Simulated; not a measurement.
# Pr4Au4Se8, r2SCAN: a self-consistent calculation at fixed positions

Program: an electronic-structure code (development build), plane waves with its own PAW datasets. The cell is a known structure type with other elements put in, at an estimated volume. It was generated, and needn't be a real material.

## Input

Lengths are in Å, energies in eV and positions fractional. Keys for the starting density, mixing and convergence are left out.

```yaml
crystal:
  lattice:
    - [7.030195, 0.0, 0.0]
    - [0.0, 7.746058, 0.0]
    - [-1.112038, 0.0, 7.279069]
  atoms:
    - { symbol: Pr, position: [0.80755, 0.05263, 0.19761] }
    - { symbol: Pr, position: [0.19245, 0.55263, 0.30239] }
    - { symbol: Pr, position: [0.19245, 0.94737, 0.80239] }
    - { symbol: Pr, position: [0.80755, 0.44737, 0.69761] }
    - { symbol: Au, position: [0.4135, 0.1558, 0.4372] }
    - { symbol: Au, position: [0.5865, 0.6558, 0.0628] }
    - { symbol: Au, position: [0.5865, 0.8442, 0.5628] }
    - { symbol: Au, position: [0.4135, 0.3442, 0.9372] }
    - { symbol: Se, position: [0.4116, 0.6161, 0.7196] }
    - { symbol: Se, position: [0.5884, 0.1161, 0.7804] }
    - { symbol: Se, position: [0.5884, 0.3839, 0.2804] }
    - { symbol: Se, position: [0.4116, 0.8839, 0.2196] }
    - { symbol: Se, position: [0.0832, 0.2279, 0.5008] }
    - { symbol: Se, position: [0.9168, 0.7279, 0.9992] }
    - { symbol: Se, position: [0.9168, 0.7721, 0.4992] }
    - { symbol: Se, position: [0.0832, 0.2721, 0.0008] }
kpoints:
  mp_grid: { grid: [3, 3, 3], shift: [0.0, 0.0, 0.0] }
magnetization:
  spin_polarized: false
scf:
  occupations: { method: cold, width: 0.0973 }
  lower_state_search: standard
hamiltonian:
  pseudopotentials: { kind: paw }
  xc: r2scan
basis:
  ecutwfc: 500
```

## Result

- Free energy: -124287.4053 eV per cell, -7767.9628 eV per atom (its zero depends on the PAW datasets)
- Energy extrapolated to zero smearing: -124287.3688 eV per cell
- Valence electrons: 256
- k-points at the start of the run: 10
- Spin: not polarised

Electrons near each atom are the smooth valence density's integral over a sphere (radii in Å: Pr 1.40, Au 1.40, Se 1.40). The spheres may overlap, only waves up to 11 Å⁻¹ are summed, and the values aren't ionic charges.

| Atom | Electrons |
|---|---|
| Pr 1 | 10.31 |
| Pr 2 | 10.31 |
| Pr 3 | 10.31 |
| Pr 4 | 10.31 |
| Au 5 | 17.98 |
| Au 6 | 17.98 |
| Au 7 | 17.98 |
| Au 8 | 17.98 |
| Se 9 | 15.18 |
| Se 10 | 15.18 |
| Se 11 | 15.18 |
| Se 12 | 15.18 |
| Se 13 | 15.19 |
| Se 14 | 15.19 |
| Se 15 | 15.19 |
| Se 16 | 15.19 |

Long-wave Fourier components of the smooth valence density, as its integral over the cell times exp(-iG·r), in electrons:

| h k l | d, Å | Re | Im |
|---|---|---|---|
| 1 0 0 | 6.950 | -42.7 | 0.00 |
| 0 1 1 | 5.304 | -21.4 | 0.00 |
| 0 1 -1 | 5.304 | -21.4 | 0.00 |
| 1 1 0 | 5.173 | -24.2 | 0.00 |
| 1 -1 0 | 5.173 | 24.2 | 0.00 |
| 1 1 -1 | 4.460 | 16.4 | 0.00 |
| 1 -1 -1 | 4.460 | 16.4 | 0.00 |
| 1 1 1 | 4.009 | 16.0 | 0.00 |
| 1 -1 1 | 4.009 | 16.0 | 0.00 |
| 0 2 0 | 3.873 | -40.6 | 0.00 |
| 0 0 2 | 3.639 | 19.5 | 0.00 |
| 2 0 0 | 3.475 | 49.5 | 0.00 |
| 1 0 -2 | 3.445 | 14.9 | 0.00 |
| 0 2 1 | 3.419 | 12.3 | 0.00 |

This state isn't known to be the ground state.
